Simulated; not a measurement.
# VN, revPBE0: a self-consistent calculation at fixed positions

Program: an electronic-structure code (development build), plane waves with its own PAW datasets. The cell is a known structure type with other elements put in, at an estimated volume. It was generated, and needn't be a real material.

## Input

Lengths are in Å, energies in eV and positions fractional. Keys for the starting density, mixing and convergence are left out.

```yaml
crystal:
  lattice:
    - [0.0, 2.08688, 2.08688]
    - [2.08688, 0.0, 2.08688]
    - [2.08688, 2.08688, 0.0]
  atoms:
    - { symbol: V, position: [0.5, 0.5, 0.5], spin: 2.0 }
    - { symbol: "N", position: [0.0, 0.0, 0.0] }
kpoints:
  mp_grid: { grid: [7, 7, 7], shift: [0, 0, 0] }
magnetization:
  spin_polarized: true
scf:
  occupations: { method: fermi_dirac }
hamiltonian:
  pseudopotentials: { kind: paw }
  xc: revpbe0
basis:
  ecutwfc: 420
```

## Result

- Free energy: -3300.5382 eV per cell, -1650.2691 eV per atom (its zero depends on the PAW datasets)
- Energy extrapolated to zero smearing: -3300.5369 eV per cell
- Valence electrons: 18
- k-points at the start of the run: 20
- Spin: collinear
- Total spin moment of the cell: about 2.0 μB

Electrons near each atom are the smooth valence density's integral over a sphere (radii in Å: V 1.40, N 1.02). The spheres may overlap, only waves up to 11 Å⁻¹ are summed, and the values aren't ionic charges. The spin moments are the program's own, from other spheres that don't overlap.

| Atom | Electrons | Spin moment, μB |
|---|---|---|
| V 1 | 12.84 | 1.53 |
| N 2 | 5.12 | 0.06 |

Long-wave Fourier components of the smooth valence density, as its integral over the cell times exp(-iG·r), in electrons:

| h k l | d, Å | Re | Im |
|---|---|---|---|
| 0 0 1 | 2.410 | -4.14 | 0.00 |
| 0 1 0 | 2.410 | -4.14 | 0.00 |
| 1 0 0 | 2.410 | -4.20 | 0.00 |
| 1 1 1 | 2.410 | -4.14 | 0.00 |
| 0 1 1 | 2.087 | 8.27 | 0.00 |
| 1 0 1 | 2.087 | 8.27 | 0.00 |
| 1 1 0 | 2.087 | 8.27 | 0.00 |
| 0 1 -1 | 1.476 | 4.50 | 0.00 |
| 1 0 -1 | 1.476 | 4.71 | 0.00 |
| 1 1 2 | 1.476 | 4.50 | 0.00 |
| 1 2 1 | 1.476 | 4.50 | 0.00 |
| 1 -1 0 | 1.476 | 4.71 | 0.00 |
| 2 1 1 | 1.476 | 4.71 | 0.00 |
| 0 1 2 | 1.258 | -2.07 | 0.00 |

This state isn't known to be the ground state. A hybrid can settle in a wrong state on a partly filled d or f shell, so these values are doubtful.
